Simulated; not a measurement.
# Au5Na, r2SCAN: a self-consistent calculation at fixed positions

Program: an electronic-structure code (development build), plane waves with its own PAW datasets. The cell is a known structure type with other elements put in, at an estimated volume. It was generated, and needn't be a real material.

## Input

Lengths are in Å, energies in eV and positions fractional. Keys for the starting density, mixing and convergence are left out.

```yaml
crystal:
  lattice:
    - [2.743726, 4.752269, 0.0]
    - [-2.743726, 4.752269, 0.0]
    - [0.0, 0.0, 4.380318]
  atoms:
    - { symbol: Au, position: [0.3333, 0.3334, 0.0] }
    - { symbol: Au, position: [0.6666, 0.6667, 0.0] }
    - { symbol: Na, position: [0.0, 0.0, 0.0] }
    - { symbol: Au, position: [0.5, 0.5, 0.5] }
    - { symbol: Au, position: [0.5, 0.0, 0.5] }
    - { symbol: Au, position: [0.0, 0.5, 0.5] }
kpoints:
  mp_grid: { grid: [4, 4, 4], shift: [0.0, 0.0, 0.0] }
magnetization:
  spin_polarized: false
scf:
  occupations: { method: fermi_dirac }
  lower_state_search: "off"
hamiltonian:
  pseudopotentials: { kind: paw }
  xc: r2scan
basis:
  ecutwfc: 500
```

## Result

- Free energy: -67307.1671 eV per cell, -11217.8612 eV per atom (its zero depends on the PAW datasets)
- Energy extrapolated to zero smearing: -67307.1401 eV per cell
- Valence electrons: 104
- k-points at the start of the run: 21
- Spin: not polarised

Electrons near each atom are the smooth valence density's integral over a sphere (radii in Å: Au 1.40, Na 1.40). The spheres may overlap, only waves up to 11 Å⁻¹ are summed, and the values aren't ionic charges.

| Atom | Electrons |
|---|---|
| Au 1 | 18.03 |
| Au 2 | 18.03 |
| Na 3 | 8.23 |
| Au 4 | 18.05 |
| Au 5 | 18.06 |
| Au 6 | 18.06 |

Long-wave Fourier components of the smooth valence density, as its integral over the cell times exp(-iG·r), in electrons:

| h k l | d, Å | Re | Im |
|---|---|---|---|
| 0 1 0 | 4.752 | -23.3 | 0.00 |
| 1 0 0 | 4.752 | -23.3 | 0.00 |
| 1 1 0 | 4.752 | -23.3 | 0.00 |
| 0 0 1 | 4.380 | -7.38 | 0.00 |
| 0 1 1 | 3.221 | 6.80 | 0.00 |
| 0 1 -1 | 3.221 | 6.80 | 0.00 |
| 1 0 1 | 3.221 | 6.80 | 0.00 |
| 1 0 -1 | 3.221 | 6.80 | 0.00 |
| 1 1 1 | 3.221 | 6.81 | 0.00 |
| 1 1 -1 | 3.221 | 6.81 | 0.00 |
| 1 -1 0 | 2.744 | 17.1 | 0.01 |
| 1 2 0 | 2.744 | 17.1 | -0.01 |
| 2 1 0 | 2.744 | 17.1 | 0.01 |
| 0 2 0 | 2.376 | 24.1 | 0.01 |

This state isn't known to be the ground state.
